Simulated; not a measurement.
# O4BrPrAu2, r2SCAN +U: a self-consistent calculation at fixed positions

Program: an electronic-structure code (development build), plane waves with its own PAW datasets. The cell is a known structure type with other elements put in, at an estimated volume. It was generated, and needn't be a real material.

## Input

Lengths are in Å, energies in eV and positions fractional. Keys for the starting density, mixing and convergence are left out.

```yaml
crystal:
  lattice:
    - [3.612959, 0.0, 0.0]
    - [0.0, 3.612959, 0.0]
    - [0.0, 0.0, 8.756122]
  atoms:
    - { symbol: O, position: [0.5, 0.0, 0.85] }
    - { symbol: O, position: [0.0, 0.5, 0.85] }
    - { symbol: O, position: [0.5, 0.0, 0.15] }
    - { symbol: O, position: [0.0, 0.5, 0.15] }
    - { symbol: Br, position: [0.0, 0.0, 0.5] }
    - { symbol: Pr, position: [0.0, 0.0, 0.0], spin: 2.0 }
    - { symbol: Au, position: [0.5, 0.5, 0.7365] }
    - { symbol: Au, position: [0.5, 0.5, 0.2635] }
kpoints:
  mp_grid: { grid: [5, 5, 2], shift: [0.5, 0.5, 0.5] }
magnetization:
  spin_polarized: true
scf:
  occupations: { method: fermi_dirac }
hamiltonian:
  pseudopotentials: { kind: paw }
  xc: r2scan
  hubbard:
    projectors: all-electron-ortho-atomic
    sites: [{ species: Pr, l: f, u: 4.36, j: 0.81 }]
    double_counting: amf
basis:
  ecutwfc: 500
```

## Result

- Free energy: -38339.6957 eV per cell, -4792.4620 eV per atom (its zero depends on the PAW datasets)
- Energy extrapolated to zero smearing: -38339.6511 eV per cell
- Valence electrons: 82
- k-points at the start of the run: 25 (the crystal's symmetry wasn't imposed)
- Spin: collinear, with every site's spin moment under 0.01 μB

Electrons near each atom are the smooth valence density's integral over a sphere (radii in Å: O 0.95, Br 1.40, Pr 1.40, Au 1.40). The spheres may overlap, only waves up to 11 Å⁻¹ are summed, and the values aren't ionic charges.

| Atom | Electrons |
|---|---|
| O 1 | 5.77 |
| O 2 | 5.77 |
| O 3 | 5.77 |
| O 4 | 5.77 |
| Br 5 | 6.01 |
| Pr 6 | 11.01 |
| Au 7 | 17.95 |
| Au 8 | 17.95 |

Eigenvalues of the Hubbard occupation matrices (spin up; spin down):

- Pr 6 4f: 0.01 0.02 0.02 0.03 0.03 0.06 0.97; 0.01 0.02 0.03 0.03 0.03 0.05 0.96

Long-wave Fourier components of the smooth valence density, as its integral over the cell times exp(-iG·r), in electrons:

| h k l | d, Å | Re | Im |
|---|---|---|---|
| 0 0 1 | 8.756 | 15.8 | 0.00 |
| 0 0 2 | 4.378 | -22.5 | 0.00 |
| 0 1 0 | 3.613 | -15.5 | 0.00 |
| 1 0 0 | 3.613 | -15.5 | 0.00 |
| 0 1 1 | 3.340 | 5.36 | 0.00 |
| 0 1 -1 | 3.340 | 5.37 | 0.00 |
| 1 0 1 | 3.340 | 5.37 | 0.00 |
| 1 0 -1 | 3.340 | 5.36 | 0.00 |
| 0 0 3 | 2.919 | -8.30 | 0.00 |
| 0 1 2 | 2.787 | 29.0 | 0.00 |
| 0 1 -2 | 2.787 | 29.0 | 0.00 |
| 1 0 2 | 2.787 | 29.0 | 0.00 |
| 1 0 -2 | 2.787 | 29.0 | 0.00 |
| 1 1 0 | 2.555 | 10.4 | 0.00 |

This state isn't known to be the ground state. An open f shell has many self-consistent states, and a run often ends in a higher one.
